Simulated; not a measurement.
# MnInNi2, PBEsol: a self-consistent calculation at fixed positions

Program: an electronic-structure code (development build), plane waves with its own PAW datasets. The cell matches entry 1537968 of the Crystallography Open Database, at 0.998 times its volume per atom.

## Input

Lengths are in Å, energies in eV and positions fractional. Keys for the starting density, mixing and convergence are left out.

```yaml
crystal:
  lattice:
    - [0.0, 3.03527507, 3.03527507]
    - [3.03527507, 0.0, 3.03527507]
    - [3.03527507, 3.03527507, 0.0]
  atoms:
    - { symbol: Mn, position: [0.5, 0.5, 0.5] }
    - { symbol: In, position: [0.0, 0.0, 0.0] }
    - { symbol: Ni, position: [0.25, 0.25, 0.25] }
    - { symbol: Ni, position: [0.75, 0.75, 0.75] }
kpoints:
  mp_grid: { grid: [5, 5, 5], shift: [0.0, 0.0, 0.0] }
magnetization:
  spin_polarized: false
scf:
  occupations: { method: fermi_dirac }
  lower_state_search: "off"
hamiltonian:
  pseudopotentials: { kind: paw }
  xc: pbesol
basis:
  ecutwfc: 420
```

## Result

- Free energy: -21003.0010 eV per cell, -5250.7503 eV per atom (its zero depends on the PAW datasets)
- Energy extrapolated to zero smearing: -21002.8400 eV per cell
- Valence electrons: 64
- k-points at the start of the run: 10
- Spin: not polarised

Electrons near each atom are the smooth valence density's integral over a sphere (radii in Å: Mn 1.40, In 1.40, Ni 1.38). The spheres may overlap, only waves up to 11 Å⁻¹ are summed, and the values aren't ionic charges.

| Atom | Electrons |
|---|---|
| Mn 1 | 14.45 |
| In 2 | 11.82 |
| Ni 3 | 17.66 |
| Ni 4 | 17.66 |

Long-wave Fourier components of the smooth valence density, as its integral over the cell times exp(-iG·r), in electrons:

| h k l | d, Å | Re | Im |
|---|---|---|---|
| 0 0 1 | 3.505 | -2.77 | 0.00 |
| 0 1 0 | 3.505 | -2.77 | 0.00 |
| 1 0 0 | 3.505 | -2.77 | 0.00 |
| 1 1 1 | 3.505 | -2.77 | 0.00 |
| 0 1 1 | 3.035 | -9.31 | 0.00 |
| 1 0 1 | 3.035 | -9.31 | 0.00 |
| 1 1 0 | 3.035 | -9.31 | 0.00 |
| 0 1 -1 | 2.146 | 35.3 | 0.00 |
| 1 0 -1 | 2.146 | 35.3 | 0.00 |
| 1 1 2 | 2.146 | 35.3 | 0.00 |
| 1 -1 0 | 2.146 | 35.3 | 0.00 |
| 1 2 1 | 2.146 | 35.3 | 0.00 |
| 2 1 1 | 2.146 | 35.3 | 0.00 |
| 0 1 2 | 1.830 | -2.65 | 0.00 |

This state isn't known to be the ground state.
